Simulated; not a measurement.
# Sr6Ga2N6, PBE: a self-consistent calculation at fixed positions

Program: an electronic-structure code (development build), plane waves with its own PAW datasets. The cell is a slab in vacuum. It was generated, and needn't be a real material.

## Input

Lengths are in Å, energies in eV and positions fractional. Keys for the starting density, mixing and convergence are left out.

```yaml
crystal:
  lattice:
    - [7.659732, 0.0, 0.0]
    - [-3.863022, 6.697331, 0.0]
    - [0.0, 0.0, 16.438865]
  atoms:
    - { symbol: Sr, position: [0.338045, 0.2716, 0.259699] }
    - { symbol: Sr, position: [0.077091, 0.327839, 0.062308] }
    - { symbol: Sr, position: [0.73555, 0.077373, 0.255765] }
    - { symbol: Sr, position: [0.644912, 0.729614, 0.07389] }
    - { symbol: Sr, position: [0.91859, 0.651881, 0.241601] }
    - { symbol: Sr, position: [0.268759, 0.914602, 0.079644] }
    - { symbol: Ga, position: [0.315166, 0.661533, 0.250831] }
    - { symbol: Ga, position: [0.670283, 0.347517, 0.06959] }
    - { symbol: "N", position: [0.095564, 0.404839, 0.241981] }
    - { symbol: "N", position: [0.678147, 0.104431, 0.079432] }
    - { symbol: "N", position: [0.585217, 0.659472, 0.244595] }
    - { symbol: "N", position: [0.908657, 0.618027, 0.094064] }
    - { symbol: "N", position: [0.289748, 0.909801, 0.238282] }
    - { symbol: "N", position: [0.362947, 0.290657, 0.07883] }
kpoints:
  mp_grid: { grid: [3, 3, 1], shift: [0.5, 0.5, 0.0] }
magnetization:
  spin_polarized: false
scf:
  occupations: { method: fermi_dirac }
  lower_state_search: "off"
hamiltonian:
  pseudopotentials: { kind: paw }
  xc: pbe
basis:
  ecutwfc: 420
```

## Result

- Free energy: -31139.0540 eV per cell, -2224.2181 eV per atom (its zero depends on the PAW datasets)
- Energy extrapolated to zero smearing: -31139.0359 eV per cell
- Valence electrons: 116
- k-points at the start of the run: 5
- Spin: not polarised

Electrons near each atom are the smooth valence density's integral over a sphere (radii in Å: Sr 1.40, Ga 1.40, N 1.02). The spheres may overlap, only waves up to 11 Å⁻¹ are summed, and the values aren't ionic charges.

| Atom | Electrons |
|---|---|
| Sr 1 | 8.06 |
| Sr 2 | 8.09 |
| Sr 3 | 8.00 |
| Sr 4 | 8.05 |
| Sr 5 | 8.15 |
| Sr 6 | 8.10 |
| Ga 7 | 12.54 |
| Ga 8 | 12.36 |
| N 9 | 4.71 |
| N 10 | 4.65 |
| N 11 | 4.60 |
| N 12 | 4.67 |
| N 13 | 4.64 |
| N 14 | 4.60 |

Long-wave Fourier components of the smooth valence density, as the integral over the cell of the density times exp(-iG·r), in electrons:

| h k l | d, Å | Re | Im |
|---|---|---|---|
| 0 0 1 | 16.439 | 50.9 | -82.4 |
| 0 0 2 | 8.219 | -21.9 | -43.6 |
| 0 1 0 | 6.697 | -13.1 | -0.17 |
| 1 -1 0 | 6.663 | -9.96 | -1.08 |
| 1 0 0 | 6.635 | -9.68 | -2.47 |
| 0 1 1 | 6.202 | 0.49 | 1.87 |
| 0 1 -1 | 6.202 | -11.3 | -17.3 |
| 1 -1 1 | 6.175 | -0.93 | -0.99 |
| 1 -1 -1 | 6.175 | -7.68 | -16.3 |
| 1 0 1 | 6.153 | -11.4 | 14.0 |
| 1 0 -1 | 6.153 | 2.58 | 0.95 |
| 0 0 3 | 5.480 | 6.23 | 0.76 |
| 0 1 2 | 5.192 | -0.51 | -11.2 |
| 0 1 -2 | 5.192 | 7.50 | -20.3 |

This state isn't known to be the ground state.
